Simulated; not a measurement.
# Y2Cl2Ti2O8, revPBE: a self-consistent calculation at fixed positions

Program: an electronic-structure code (development build), plane waves with its own PAW datasets. The cell is a known structure type with other elements put in, at an estimated volume. It was generated, and needn't be a real material.

## Input

Lengths are in Å, energies in eV and positions fractional. Keys for the starting density, mixing and convergence are left out.

```yaml
crystal:
  lattice:
    - [5.090215, 3.599895, 0.0]
    - [5.090215, -3.599895, 0.0]
    - [2.005375, 0.0, -6.506436]
  atoms:
    - { symbol: "Y", position: [0.22105, 0.22105, 0.88962] }
    - { symbol: "Y", position: [0.77895, 0.77895, 0.11038] }
    - { symbol: Cl, position: [0.00979, 0.00979, 0.23778] }
    - { symbol: Cl, position: [0.99021, 0.99021, 0.76222] }
    - { symbol: Ti, position: [0.36315, 0.36315, 0.2692] }
    - { symbol: Ti, position: [0.63685, 0.63685, 0.7308] }
    - { symbol: O, position: [0.2958, 0.2958, 0.5338] }
    - { symbol: O, position: [0.7042, 0.7042, 0.4662] }
    - { symbol: O, position: [0.4583, 0.4583, 0.797] }
    - { symbol: O, position: [0.5417, 0.5417, 0.203] }
    - { symbol: O, position: [0.50958, 0.88778, 0.8468] }
    - { symbol: O, position: [0.11222, 0.49042, 0.1532] }
    - { symbol: O, position: [0.49042, 0.11222, 0.1532] }
    - { symbol: O, position: [0.88778, 0.50958, 0.8468] }
kpoints:
  mp_grid: { grid: [3, 3, 3], shift: [0.5, 0.5, 0.0] }
magnetization:
  spin_polarized: false
scf:
  occupations: { method: fermi_dirac }
  lower_state_search: "off"
hamiltonian:
  pseudopotentials: { kind: paw }
  xc: revpbe
basis:
  ecutwfc: 420
```

## Result

- Free energy: -19437.9777 eV per cell, -1388.4270 eV per atom (its zero depends on the PAW datasets)
- Energy extrapolated to zero smearing: -19437.7354 eV per cell
- Valence electrons: 108
- k-points at the start of the run: 10
- Spin: not polarised

Electrons near each atom are the smooth valence density's integral over a sphere (radii in Å: Y 1.40, Cl 1.28, Ti 1.40, O 0.95). The spheres may overlap, only waves up to 11 Å⁻¹ are summed, and the values aren't ionic charges.

| Atom | Electrons |
|---|---|
| Y 1 | 8.87 |
| Y 2 | 8.87 |
| Cl 3 | 6.18 |
| Cl 4 | 6.18 |
| Ti 5 | 13.21 |
| Ti 6 | 13.21 |
| O 7 | 5.62 |
| O 8 | 5.62 |
| O 9 | 5.62 |
| O 10 | 5.62 |
| O 11 | 5.67 |
| O 12 | 5.67 |
| O 13 | 5.67 |
| O 14 | 5.67 |

Long-wave Fourier components of the smooth valence density, as its integral over the cell times exp(-iG·r), in electrons:

| h k l | d, Å | Re | Im |
|---|---|---|---|
| 0 0 1 | 6.506 | 17.3 | 0.00 |
| 0 1 0 | 5.787 | -15.0 | 0.00 |
| 1 0 0 | 5.787 | -15.0 | 0.00 |
| 1 1 0 | 4.864 | -23.6 | 0.00 |
| 0 1 1 | 4.758 | -3.61 | 0.00 |
| 1 0 1 | 4.758 | -3.61 | 0.00 |
| 1 1 1 | 4.599 | 16.5 | 0.00 |
| 0 1 -1 | 3.991 | 8.97 | 0.00 |
| 1 0 -1 | 3.991 | 8.97 | 0.00 |
| 1 -1 0 | 3.600 | 42.9 | 0.00 |
| 1 1 -1 | 3.440 | -27.3 | 0.00 |
| 0 0 2 | 3.253 | -26.2 | 0.00 |
| 1 1 2 | 3.170 | -5.50 | 0.00 |
| 1 -1 1 | 3.150 | -6.62 | 0.00 |

This state isn't known to be the ground state.
